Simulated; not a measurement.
# Hg2Pr2Cs2Se6, r2SCAN: a self-consistent calculation at fixed positions

Program: an electronic-structure code (development build), plane waves with its own PAW datasets. The cell is strained, with displaced atoms. It was generated, and needn't be a real material.

## Input

Lengths are in Å, energies in eV and positions fractional. Keys for the starting density, mixing and convergence are left out.

```yaml
crystal:
  lattice:
    - [4.181671, -0.031675, -0.039409]
    - [2.148294, -7.732191, 0.154577]
    - [0.102135, 0.248995, -11.170959]
  atoms:
    - { symbol: Hg, position: [0.422373, 0.07495, 0.753836] }
    - { symbol: Hg, position: [0.546379, 0.898668, 0.253532] }
    - { symbol: Pr, position: [0.986381, 0.991237, 0.010892] }
    - { symbol: Pr, position: [0.962756, 0.011189, 0.505577] }
    - { symbol: Cs, position: [0.71951, 0.511743, 0.75856] }
    - { symbol: Cs, position: [0.278381, 0.473987, 0.250386] }
    - { symbol: Se, position: [0.352228, 0.258204, 0.961963] }
    - { symbol: Se, position: [0.633805, 0.761465, 0.468863] }
    - { symbol: Se, position: [0.621671, 0.736823, 0.0756] }
    - { symbol: Se, position: [0.353583, 0.22669, 0.539604] }
    - { symbol: Se, position: [0.021077, 0.865619, 0.768293] }
    - { symbol: Se, position: [0.958737, 0.101047, 0.248557] }
kpoints:
  mp_grid: { grid: [5, 3, 2], shift: [0.5, 0.0, 0.0] }
magnetization:
  spin_polarized: false
scf:
  occupations: { method: fermi_dirac, width: 0.0928 }
  lower_state_search: standard
hamiltonian:
  pseudopotentials: { kind: paw }
  xc: r2scan
basis:
  ecutwfc: 500
```

## Result

- Free energy: -85806.5241 eV per cell, -7150.5437 eV per atom (its zero depends on the PAW datasets)
- Energy extrapolated to zero smearing: -85806.2351 eV per cell
- Valence electrons: 180
- k-points at the start of the run: 16
- Spin: not polarised

Electrons near each atom are the smooth valence density's integral over a sphere (radii in Å: Hg 1.40, Pr 1.40, Cs 1.40, Se 1.40). The spheres may overlap, only waves up to 11 Å⁻¹ are summed, and the values aren't ionic charges.

| Atom | Electrons |
|---|---|
| Hg 1 | 18.67 |
| Hg 2 | 18.87 |
| Pr 3 | 10.42 |
| Pr 4 | 10.51 |
| Cs 5 | 6.69 |
| Cs 6 | 6.70 |
| Se 7 | 15.07 |
| Se 8 | 15.12 |
| Se 9 | 15.30 |
| Se 10 | 15.20 |
| Se 11 | 15.15 |
| Se 12 | 15.25 |

Long-wave Fourier components of the smooth valence density, as the integral over the cell of the density times exp(-iG·r), in electrons:

| h k l | d, Å | Re | Im |
|---|---|---|---|
| 0 0 1 | 11.161 | 0.97 | -3.15 |
| 0 1 0 | 7.710 | 62.0 | 4.18 |
| 0 1 -1 | 6.482 | -18.2 | 0.78 |
| 0 1 1 | 6.214 | 10.1 | 0.22 |
| 0 0 2 | 5.580 | -8.67 | -3.13 |
| 0 1 -2 | 4.621 | -20.7 | -7.87 |
| 0 1 2 | 4.427 | -14.7 | -6.29 |
| 1 1 0 | 4.051 | -31.1 | -2.70 |
| 1 0 0 | 4.019 | -22.4 | -0.72 |
| 0 2 0 | 3.855 | -10.7 | 0.56 |
| 1 0 1 | 3.818 | 19.8 | 0.29 |
| 1 1 1 | 3.816 | -12.8 | -1.01 |
| 1 1 -1 | 3.800 | 23.1 | 3.71 |
| 1 0 -1 | 3.746 | -16.0 | -5.82 |

This state isn't known to be the ground state. Spin polarisation was switched off, and a magnetic state may lie much lower.
